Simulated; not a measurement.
# SrAu5, PBEsol: a self-consistent calculation at fixed positions

Program: an electronic-structure code (development build), plane waves with its own PAW datasets. The cell is strained, with displaced atoms. It was generated, and needn't be a real material.

## Input

Lengths are in Å, energies in eV and positions fractional. Keys for the starting density, mixing and convergence are left out.

```yaml
crystal:
  lattice:
    - [3.049075, 4.800468, 0.131777]
    - [-2.925288, 4.729, 0.058257]
    - [0.060311, 0.090004, 4.828735]
  atoms:
    - { symbol: Sr, position: [0.984049, 0.997544, 0.998347] }
    - { symbol: Au, position: [0.351279, 0.310134, 0.012469] }
    - { symbol: Au, position: [0.662485, 0.655557, 0.002241] }
    - { symbol: Au, position: [0.458389, 0.528753, 0.486706] }
    - { symbol: Au, position: [0.504958, 0.997216, 0.524167] }
    - { symbol: Au, position: [0.974127, 0.496852, 0.497705] }
kpoints:
  mp_grid: { grid: [4, 4, 4], shift: [0.0, 0.0, 0.0] }
magnetization:
  spin_polarized: false
scf:
  occupations: { method: fermi_dirac }
  lower_state_search: "off"
hamiltonian:
  pseudopotentials: { kind: paw }
  xc: pbesol
basis:
  ecutwfc: 420
```

## Result

- Free energy: -68529.7879 eV per cell, -11421.6313 eV per atom (its zero depends on the PAW datasets)
- Energy extrapolated to zero smearing: -68529.7578 eV per cell
- Valence electrons: 105
- k-points at the start of the run: 36
- Spin: not polarised

Electrons near each atom are the smooth valence density's integral over a sphere (radii in Å: Sr 1.40, Au 1.40). The spheres may overlap, only waves up to 11 Å⁻¹ are summed, and the values aren't ionic charges.

| Atom | Electrons |
|---|---|
| Sr 1 | 7.96 |
| Au 2 | 17.77 |
| Au 3 | 17.79 |
| Au 4 | 17.82 |
| Au 5 | 17.79 |
| Au 6 | 17.75 |

Long-wave Fourier components of the smooth valence density, as the integral over the cell of the density times exp(-iG·r), in electrons:

| h k l | d, Å | Re | Im |
|---|---|---|---|
| 1 0 0 | 5.115 | -26.2 | 0.45 |
| 0 1 0 | 5.005 | -23.2 | 1.32 |
| 0 0 1 | 4.825 | -8.39 | -0.53 |
| 1 1 0 | 4.761 | -23.2 | -1.49 |
| 1 0 1 | 3.584 | 2.45 | 1.76 |
| 0 1 -1 | 3.474 | 6.85 | -7.32 |
| 0 1 1 | 3.473 | 5.57 | 0.26 |
| 1 1 1 | 3.455 | 6.49 | -1.28 |
| 1 0 -1 | 3.440 | 4.30 | 2.41 |
| 1 1 -1 | 3.326 | 4.87 | 3.06 |
| 1 -1 0 | 2.986 | 14.7 | 0.77 |
| 2 1 0 | 2.831 | 16.3 | -6.61 |
| 1 2 0 | 2.775 | 14.4 | 7.49 |
| 1 -1 1 | 2.567 | 34.1 | -8.96 |

This state isn't known to be the ground state.
